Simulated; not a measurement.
# Mn2V2As2, r2SCAN: a self-consistent calculation at fixed positions

Program: an electronic-structure code (development build), plane waves with its own PAW datasets. The cell is strained, with displaced atoms. It was generated, and needn't be a real material.

## Input

Lengths are in Å, energies in eV and positions fractional. Keys for the starting density, mixing and convergence are left out.

```yaml
crystal:
  lattice:
    - [3.703299, -0.025223, -0.001243]
    - [-0.025223, 3.710606, -0.030745]
    - [-0.002165, -0.053552, 6.494663]
  atoms:
    - { symbol: Mn, position: [0.965343, 0.539583, 0.344447] }
    - { symbol: Mn, position: [0.505206, 0.948406, 0.639788] }
    - { symbol: V, position: [0.976433, 0.002176, 0.004359] }
    - { symbol: V, position: [0.50122, 0.512975, 0.991008] }
    - { symbol: As, position: [0.072139, 0.490861, 0.713245] }
    - { symbol: As, position: [0.531345, 0.948921, 0.223982] }
kpoints:
  mp_grid: { grid: [5, 5, 3], shift: [0.5, 0.5, 0.5] }
magnetization:
  spin_polarized: false
scf:
  occupations: { method: fermi_dirac }
  lower_state_search: "off"
hamiltonian:
  pseudopotentials: { kind: paw }
  xc: r2scan
basis:
  ecutwfc: 500
```

## Result

- Free energy: -23368.8375 eV per cell, -3894.8063 eV per atom (its zero depends on the PAW datasets)
- Energy extrapolated to zero smearing: -23368.6976 eV per cell
- Valence electrons: 86
- k-points at the start of the run: 38
- Spin: not polarised

Electrons near each atom are the smooth valence density's integral over a sphere (radii in Å: Mn 1.40, V 1.40, As 1.40). The spheres may overlap, only waves up to 11 Å⁻¹ are summed, and the values aren't ionic charges.

| Atom | Electrons |
|---|---|
| Mn 1 | 14.45 |
| Mn 2 | 14.37 |
| V 3 | 12.64 |
| V 4 | 12.68 |
| As 5 | 14.47 |
| As 6 | 14.82 |

Long-wave Fourier components of the smooth valence density, as its integral over the cell times exp(-iG·r), in electrons:

| h k l | d, Å | Re | Im |
|---|---|---|---|
| 0 0 1 | 6.494 | 5.97 | -0.66 |
| 0 1 0 | 3.710 | -0.79 | 10.3 |
| 1 0 0 | 3.703 | -1.32 | 1.67 |
| 0 0 2 | 3.247 | -8.00 | -8.27 |
| 0 1 -1 | 3.244 | 0.02 | 1.71 |
| 1 0 -1 | 3.218 | -11.2 | -0.18 |
| 1 0 1 | 3.216 | 5.32 | 2.69 |
| 0 1 1 | 3.199 | 6.76 | -6.54 |
| 1 -1 0 | 2.639 | -18.5 | 9.93 |
| 1 1 0 | 2.603 | -21.1 | 0.27 |
| 0 1 -2 | 2.464 | 0.30 | 13.4 |
| 1 -1 1 | 2.454 | 18.6 | 2.15 |
| 1 0 -2 | 2.442 | 2.03 | -12.9 |
| 1 0 2 | 2.440 | -3.18 | 17.1 |

This state isn't known to be the ground state.
